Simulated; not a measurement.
# Zn2Si2La2, PBEsol with spin-orbit coupling: a self-consistent calculation at fixed positions

Program: an electronic-structure code (development build), plane waves with its own PAW datasets. The cell is a known structure type with other elements put in, at an estimated volume. It was generated, and needn't be a real material.

## Input

Lengths are in Å, energies in eV and positions fractional. Keys for the starting density, mixing and convergence are left out.

```yaml
crystal:
  lattice:
    - [2.166073, 3.751747, 0.0]
    - [-2.166073, 3.751747, 0.0]
    - [0.0, 0.0, 8.676377]
  atoms:
    - { symbol: Zn, position: [0.3333, 0.3334, 0.25] }
    - { symbol: Zn, position: [0.6666, 0.6667, 0.75] }
    - { symbol: Si, position: [0.3333, 0.3334, 0.75] }
    - { symbol: Si, position: [0.6666, 0.6667, 0.25] }
    - { symbol: La, position: [0.0, 0.0, 0.0] }
    - { symbol: La, position: [0.0, 0.0, 0.5] }
kpoints:
  mp_grid: { grid: [5, 5, 2], shift: [0.0, 0.0, 0.5] }
magnetization:
  noncollinear: true
  spin_orbit: true
scf:
  occupations: { method: gaussian, width: 0.0124 }
hamiltonian:
  pseudopotentials: { kind: paw_fr }
  xc: pbesol
basis:
  ecutwfc: 420
```

## Result

- Free energy: -20141.7030 eV per cell, -3356.9505 eV per atom (its zero depends on the PAW datasets)
- Energy extrapolated to zero smearing: -20141.7024 eV per cell
- Valence electrons: 54
- k-points at the start of the run: 9
- Spin: spinor wavefunctions, with every site's spin moment under 0.01 μB

Electrons near each atom are the smooth valence density's integral over a sphere (radii in Å: Zn 1.40, Si 1.40, La 1.40). The spheres may overlap, only waves up to 11 Å⁻¹ are summed, and the values aren't ionic charges.

| Atom | Electrons |
|---|---|
| Zn 1 | 11.41 |
| Zn 2 | 11.41 |
| Si 3 | 3.29 |
| Si 4 | 3.29 |
| La 5 | 8.13 |
| La 6 | 8.13 |

Long-wave Fourier components of the smooth valence density, as the integral over the cell of the density times exp(-iG·r), in electrons:

| h k l | d, Å | Re | Im |
|---|---|---|---|
| 0 0 2 | 4.338 | -11.3 | 0.00 |
| 0 1 0 | 3.752 | -0.31 | 0.00 |
| 1 0 0 | 3.752 | -0.31 | 0.00 |
| 1 1 0 | 3.752 | -0.30 | 0.00 |
| 0 1 1 | 3.444 | -13.0 | 0.00 |
| 0 1 -1 | 3.444 | 13.0 | 0.00 |
| 1 0 1 | 3.444 | -13.0 | 0.00 |
| 1 0 -1 | 3.444 | 13.0 | 0.00 |
| 1 1 1 | 3.444 | 13.0 | 0.00 |
| 1 1 -1 | 3.444 | -13.0 | 0.00 |
| 0 1 2 | 2.838 | 16.2 | 0.00 |
| 0 1 -2 | 2.838 | 16.2 | 0.00 |
| 1 0 2 | 2.838 | 16.2 | 0.00 |
| 1 0 -2 | 2.838 | 16.2 | 0.00 |

This state isn't known to be the ground state.
